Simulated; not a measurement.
# N6Ta2, Hartree-Fock: a self-consistent calculation at fixed positions

Program: an electronic-structure code (development build), plane waves with its own PAW datasets. The cell is a known structure type with other elements put in, at an estimated volume. It was generated, and needn't be a real material.

## Input

Lengths are in Å, energies in eV and positions fractional. Keys for the starting density, mixing and convergence are left out.

```yaml
crystal:
  lattice:
    - [4.674375, 0.0, 0.0]
    - [0.0, 3.84889, 0.0]
    - [0.0, 0.0, 4.113923]
  atoms:
    - { symbol: "N", position: [0.0, 0.5, 0.345] }
    - { symbol: "N", position: [0.5, 0.0, 0.655] }
    - { symbol: "N", position: [0.25, 0.0, 0.155] }
    - { symbol: "N", position: [0.75, 0.0, 0.155] }
    - { symbol: "N", position: [0.75, 0.5, 0.845] }
    - { symbol: "N", position: [0.25, 0.5, 0.845] }
    - { symbol: Ta, position: [0.0, 0.0, 0.655] }
    - { symbol: Ta, position: [0.5, 0.5, 0.345] }
kpoints:
  mp_grid: { grid: [2, 3, 3], shift: [0, 0, 0] }
magnetization:
  spin_polarized: false
scf:
  occupations: { method: fermi_dirac, width: 0.0123 }
hamiltonian:
  pseudopotentials: { kind: paw }
  xc: hf
total_charge: 1
basis:
  ecutwfc: 420
```

## Result

The hybrid ran on the mesh above. Its free energy and density were then corrected to a 4×5×5 mesh, by adding the change that a PBE run showed between the two meshes.

- Free energy: -21866.3766 eV per cell, -2733.2971 eV per atom (its zero depends on the PAW datasets)
- Valence electrons: 55
- k-points at the start of the run: 8
- Spin: not polarised

Electrons near each atom are the smooth valence density's integral over a sphere (radii in Å: N 1.02, Ta 1.40). The spheres may overlap, only waves up to 11 Å⁻¹ are summed, and the values aren't ionic charges.

| Atom | Electrons |
|---|---|
| N 1 | 4.56 |
| N 2 | 4.56 |
| N 3 | 4.59 |
| N 4 | 4.59 |
| N 5 | 4.59 |
| N 6 | 4.59 |
| Ta 7 | 10.73 |
| Ta 8 | 10.73 |

Long-wave Fourier components of the smooth valence density, as its integral over the cell times exp(-iG·r), in electrons:

| h k l | d, Å | Re | Im |
|---|---|---|---|
| 0 0 1 | 4.114 | -4.92 | 0.00 |
| 1 0 1 | 3.088 | 0.00 | 5.19 |
| 1 0 -1 | 3.088 | 0.00 | -5.19 |
| 1 1 0 | 2.971 | 6.05 | 0.00 |
| 1 -1 0 | 2.971 | 6.05 | 0.00 |
| 0 1 1 | 2.811 | 0.00 | 4.31 |
| 0 1 -1 | 2.811 | 0.00 | -4.31 |
| 1 1 1 | 2.409 | -2.12 | 0.00 |
| 1 1 -1 | 2.409 | -2.12 | 0.00 |
| 1 -1 1 | 2.409 | -2.12 | 0.00 |
| 1 -1 -1 | 2.409 | -2.12 | 0.00 |
| 2 0 0 | 2.337 | 3.45 | 0.00 |
| 0 0 2 | 2.057 | -7.20 | 0.00 |
| 2 0 1 | 2.032 | -10.8 | 0.00 |

This state isn't known to be the ground state.
